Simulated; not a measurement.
# Cd2Rh4O8, r2SCAN: a self-consistent calculation at fixed positions

Program: an electronic-structure code (development build), plane waves with its own PAW datasets. The cell is strained, with displaced atoms. It was generated, and needn't be a real material.

## Input

Lengths are in Å, energies in eV and positions fractional. Keys for the starting density, mixing and convergence are left out.

```yaml
crystal:
  lattice:
    - [-0.019369, 4.364962, 4.353717]
    - [4.319817, 0.021025, 4.313324]
    - [4.390808, 4.39556, -0.049967]
  atoms:
    - { symbol: Cd, position: [0.990926, 0.982651, 0.00938] }
    - { symbol: Cd, position: [0.242496, 0.28026, 0.241779] }
    - { symbol: Rh, position: [0.642723, 0.622418, 0.628824] }
    - { symbol: Rh, position: [0.082582, 0.660738, 0.629777] }
    - { symbol: Rh, position: [0.65055, 0.595999, 0.111051] }
    - { symbol: Rh, position: [0.598858, 0.140277, 0.613326] }
    - { symbol: O, position: [0.398122, 0.374947, 0.369254] }
    - { symbol: O, position: [0.416883, 0.900871, 0.846185] }
    - { symbol: O, position: [0.401563, 0.372142, 0.817955] }
    - { symbol: O, position: [0.871571, 0.414222, 0.888272] }
    - { symbol: O, position: [0.847914, 0.378414, 0.370279] }
    - { symbol: O, position: [0.867442, 0.857552, 0.867658] }
    - { symbol: O, position: [0.397623, 0.82362, 0.383792] }
    - { symbol: O, position: [0.883152, 0.821656, 0.409971] }
kpoints:
  mp_grid: { grid: [4, 4, 4], shift: [0.5, 0.5, 0.0] }
magnetization:
  spin_polarized: false
scf:
  occupations: { method: fermi_dirac, width: 0.1017 }
  lower_state_search: "off"
hamiltonian:
  pseudopotentials: { kind: paw }
  xc: r2scan
basis:
  ecutwfc: 500
```

## Result

- Free energy: -46735.1761 eV per cell, -3338.2269 eV per atom (its zero depends on the PAW datasets)
- Energy extrapolated to zero smearing: -46735.1666 eV per cell
- Valence electrons: 156
- k-points at the start of the run: 32
- Spin: not polarised

Electrons near each atom are the smooth valence density's integral over a sphere (radii in Å: Cd 1.40, Rh 1.40, O 0.95). The spheres may overlap, only waves up to 11 Å⁻¹ are summed, and the values aren't ionic charges.

| Atom | Electrons |
|---|---|
| Cd 1 | 19.05 |
| Cd 2 | 19.16 |
| Rh 3 | 16.40 |
| Rh 4 | 16.79 |
| Rh 5 | 16.89 |
| Rh 6 | 16.87 |
| O 7 | 5.78 |
| O 8 | 5.74 |
| O 9 | 5.70 |
| O 10 | 5.86 |
| O 11 | 5.72 |
| O 12 | 5.78 |
| O 13 | 5.61 |
| O 14 | 5.85 |

Long-wave Fourier components of the smooth valence density, as its integral over the cell times exp(-iG·r), in electrons:

| h k l | d, Å | Re | Im |
|---|---|---|---|
| 0 0 1 | 5.098 | -4.42 | 5.12 |
| 1 0 0 | 5.051 | -1.86 | 11.2 |
| 1 1 1 | 5.021 | -2.77 | -9.74 |
| 0 1 0 | 4.988 | -10.1 | 6.84 |
| 1 0 1 | 4.370 | 0.89 | -1.31 |
| 0 1 1 | 4.364 | -5.48 | 3.72 |
| 1 1 0 | 4.358 | -4.88 | 5.28 |
| 1 0 -1 | 3.116 | 29.2 | 3.16 |
| 1 1 2 | 3.106 | 28.0 | -1.63 |
| 0 1 -1 | 3.089 | 27.8 | -5.32 |
| 2 1 1 | 3.083 | 28.2 | 3.40 |
| 1 -1 0 | 3.070 | 28.1 | -13.5 |
| 1 2 1 | 3.052 | 26.1 | 1.81 |
| 0 1 2 | 2.656 | 25.3 | 25.3 |

This state isn't known to be the ground state.
